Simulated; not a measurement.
# Bi, r2SCAN: a self-consistent calculation at fixed positions

Program: an electronic-structure code (development build), plane waves with its own PAW datasets. The cell is a known structure type with other elements put in, at an estimated volume. It was generated, and needn't be a real material.

## Input

Lengths are in Å, energies in eV and positions fractional. Keys for the starting density, mixing and convergence are left out.

```yaml
crystal:
  lattice:
    - [0.0, 2.516777, 2.516777]
    - [2.516777, 0.0, 2.516777]
    - [2.516777, 2.516777, 0.0]
  atoms:
    - { symbol: Bi, position: [0.0, 0.0, 0.0] }
kpoints:
  mp_grid: { grid: [6, 6, 6], shift: [0.0, 0.0, 0.0] }
magnetization:
  spin_polarized: false
scf:
  occupations: { method: fermi_dirac }
  lower_state_search: "off"
hamiltonian:
  pseudopotentials: { kind: paw }
  xc: r2scan
basis:
  ecutwfc: 500
```

## Result

- Free energy: -12410.8114 eV per cell, -12410.8114 eV per atom (its zero depends on the PAW datasets)
- Energy extrapolated to zero smearing: -12410.7986 eV per cell
- Valence electrons: 15
- k-points at the start of the run: 16
- Spin: not polarised

Electrons near each atom are the smooth valence density's integral over a sphere (radii in Å: Bi 1.40). The spheres may overlap, only waves up to 11 Å⁻¹ are summed, and the values aren't ionic charges.

| Atom | Electrons |
|---|---|
| Bi 1 | 12.71 |

Long-wave Fourier components of the smooth valence density, as its integral over the cell times exp(-iG·r), in electrons:

| h k l | d, Å | Re | Im |
|---|---|---|---|
| 0 0 1 | 2.906 | 7.58 | 0.00 |
| 0 1 0 | 2.906 | 7.58 | 0.00 |
| 1 0 0 | 2.906 | 7.58 | 0.00 |
| 1 1 1 | 2.906 | 7.58 | 0.00 |
| 0 1 1 | 2.517 | 6.33 | 0.00 |
| 1 0 1 | 2.517 | 6.33 | 0.00 |
| 1 1 0 | 2.517 | 6.33 | 0.00 |
| 0 1 -1 | 1.780 | 3.47 | 0.00 |
| 1 0 -1 | 1.780 | 3.47 | 0.00 |
| 1 1 2 | 1.780 | 3.47 | 0.00 |
| 1 2 1 | 1.780 | 3.47 | 0.00 |
| 1 -1 0 | 1.780 | 3.47 | 0.00 |
| 2 1 1 | 1.780 | 3.47 | 0.00 |
| 0 1 2 | 1.518 | 2.29 | 0.00 |

This state isn't known to be the ground state.
